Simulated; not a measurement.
# Ge2O8Zn4, r2SCAN: a self-consistent calculation at fixed positions

Program: an electronic-structure code (development build), plane waves with its own PAW datasets. The cell is a known structure type with other elements put in, then strained and with its atoms displaced. It was generated, and needn't be a real material.

## Input

Lengths are in Å, energies in eV and positions fractional. Keys for the starting density, mixing and convergence are left out.

```yaml
crystal:
  lattice:
    - [-0.183631, 4.392344, 4.239062]
    - [4.051637, -0.091442, 4.146873]
    - [4.031797, 4.280315, -0.071602]
  atoms:
    - { symbol: Ge, position: [0.9768, 0.981272, 0.014356] }
    - { symbol: Ge, position: [0.272126, 0.25572, 0.252858] }
    - { symbol: O, position: [0.372282, 0.356178, 0.361925] }
    - { symbol: O, position: [0.371083, 0.856599, 0.882282] }
    - { symbol: O, position: [0.360445, 0.398428, 0.873293] }
    - { symbol: O, position: [0.868399, 0.365912, 0.856548] }
    - { symbol: O, position: [0.873504, 0.376805, 0.352858] }
    - { symbol: O, position: [0.853842, 0.902954, 0.885631] }
    - { symbol: O, position: [0.393001, 0.88234, 0.356675] }
    - { symbol: O, position: [0.881388, 0.858341, 0.386169] }
    - { symbol: Zn, position: [0.655432, 0.608298, 0.606804] }
    - { symbol: Zn, position: [0.102371, 0.60393, 0.643061] }
    - { symbol: Zn, position: [0.653803, 0.632606, 0.109057] }
    - { symbol: Zn, position: [0.621867, 0.11957, 0.62179] }
kpoints:
  mp_grid: { grid: [4, 4, 4], shift: [0.5, 0.0, 0.5] }
magnetization:
  spin_polarized: false
scf:
  occupations: { method: methfessel_paxton, width: 0.0348 }
  lower_state_search: "off"
hamiltonian:
  pseudopotentials: { kind: paw }
  xc: r2scan
basis:
  ecutwfc: 500
```

## Result

- Free energy: -26456.2030 eV per cell, -1889.7288 eV per atom (its zero depends on the PAW datasets)
- Energy extrapolated to zero smearing: -26456.2030 eV per cell
- Valence electrons: 124
- k-points at the start of the run: 32
- Spin: not polarised

Electrons near each atom are the smooth valence density's integral over a sphere (radii in Å: Ge 1.40, O 0.95, Zn 1.40). The spheres may overlap, only waves up to 11 Å⁻¹ are summed, and the values aren't ionic charges.

| Atom | Electrons |
|---|---|
| Ge 1 | 14.54 |
| Ge 2 | 15.19 |
| O 3 | 6.07 |
| O 4 | 5.64 |
| O 5 | 5.72 |
| O 6 | 5.76 |
| O 7 | 5.71 |
| O 8 | 5.96 |
| O 9 | 5.71 |
| O 10 | 5.78 |
| Zn 11 | 11.64 |
| Zn 12 | 11.36 |
| Zn 13 | 11.55 |
| Zn 14 | 11.32 |

Long-wave Fourier components of the smooth valence density, as its integral over the cell times exp(-iG·r), in electrons:

| h k l | d, Å | Re | Im |
|---|---|---|---|
| 1 0 0 | 5.052 | -1.37 | 8.32 |
| 0 1 0 | 4.903 | -4.22 | 2.80 |
| 0 0 1 | 4.879 | -1.35 | 1.30 |
| 1 1 1 | 4.764 | 2.07 | 1.04 |
| 1 0 1 | 4.378 | -0.84 | 2.31 |
| 1 1 0 | 4.226 | -6.53 | 4.60 |
| 0 1 1 | 4.128 | 1.15 | 0.90 |
| 1 -1 0 | 3.078 | 18.2 | -2.28 |
| 2 1 1 | 3.046 | 17.8 | -5.06 |
| 0 1 -1 | 3.036 | 18.6 | 5.56 |
| 1 0 -1 | 3.012 | 18.6 | -2.29 |
| 1 1 2 | 2.934 | 18.1 | 2.18 |
| 1 2 1 | 2.897 | 17.7 | -0.42 |
| 2 0 1 | 2.666 | 19.5 | 20.9 |

This state isn't known to be the ground state.
